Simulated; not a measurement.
# YGe2Rh2, r2SCANh: a self-consistent calculation at fixed positions

Program: an electronic-structure code (development build), plane waves with its own PAW datasets. The cell matches entry 1538025 of the Crystallography Open Database, at 1.027 times its volume per atom.

## Input

Lengths are in Å, energies in eV and positions fractional. Keys for the starting density, mixing and convergence are left out.

```yaml
crystal:
  lattice:
    - [0.0, 4.139562, 0.0]
    - [4.139562, 0.0, 0.0]
    - [2.069781, 2.069781, -5.148978]
  atoms:
    - { symbol: "Y", position: [0.0, 0.0, 0.0] }
    - { symbol: Ge, position: [0.378, 0.378, 0.244] }
    - { symbol: Ge, position: [0.622, 0.622, 0.756] }
    - { symbol: Rh, position: [0.75, 0.25, 0.5] }
    - { symbol: Rh, position: [0.25, 0.75, 0.5] }
kpoints:
  mp_grid: { grid: [3, 3, 2], shift: [0, 0, 0] }
magnetization:
  spin_polarized: false
scf:
  occupations: { method: fermi_dirac }
hamiltonian:
  pseudopotentials: { kind: paw }
  xc: r2scanh
basis:
  ecutwfc: 500
```

## Result

The hybrid ran on the mesh above. Its free energy and density were then corrected to a 5×5×4 mesh, by adding the change that an r2SCAN run showed between the two meshes.

- Free energy: -25298.9137 eV per cell, -5059.7827 eV per atom (its zero depends on the PAW datasets)
- Valence electrons: 73
- k-points at the start of the run: 8
- Spin: not polarised

Electrons near each atom are the smooth valence density's integral over a sphere (radii in Å: Y 1.40, Ge 1.40, Rh 1.40). The spheres may overlap, only waves up to 11 Å⁻¹ are summed, and the values aren't ionic charges.

| Atom | Electrons |
|---|---|
| Y 1 | 8.84 |
| Ge 2 | 13.41 |
| Ge 3 | 13.41 |
| Rh 4 | 16.49 |
| Rh 5 | 16.49 |

Long-wave Fourier components of the smooth valence density, as its integral over the cell times exp(-iG·r), in electrons:

| h k l | d, Å | Re | Im |
|---|---|---|---|
| 0 0 1 | 5.149 | -19.8 | 0.00 |
| 0 1 0 | 3.841 | -9.13 | 0.00 |
| 0 1 1 | 3.841 | -9.13 | 0.00 |
| 1 0 0 | 3.841 | -9.13 | 0.00 |
| 1 0 1 | 3.841 | -9.13 | 0.00 |
| 1 1 1 | 2.927 | 2.99 | 0.00 |
| 1 -1 0 | 2.927 | 3.01 | 0.00 |
| 0 1 2 | 2.642 | 16.3 | 0.00 |
| 0 1 -1 | 2.642 | 16.3 | 0.00 |
| 1 0 2 | 2.642 | 16.3 | 0.00 |
| 1 0 -1 | 2.642 | 16.3 | 0.00 |
| 0 0 2 | 2.575 | 5.00 | 0.00 |
| 1 1 0 | 2.545 | 23.1 | 0.00 |
| 1 1 2 | 2.545 | 23.1 | 0.00 |

This state isn't known to be the ground state.
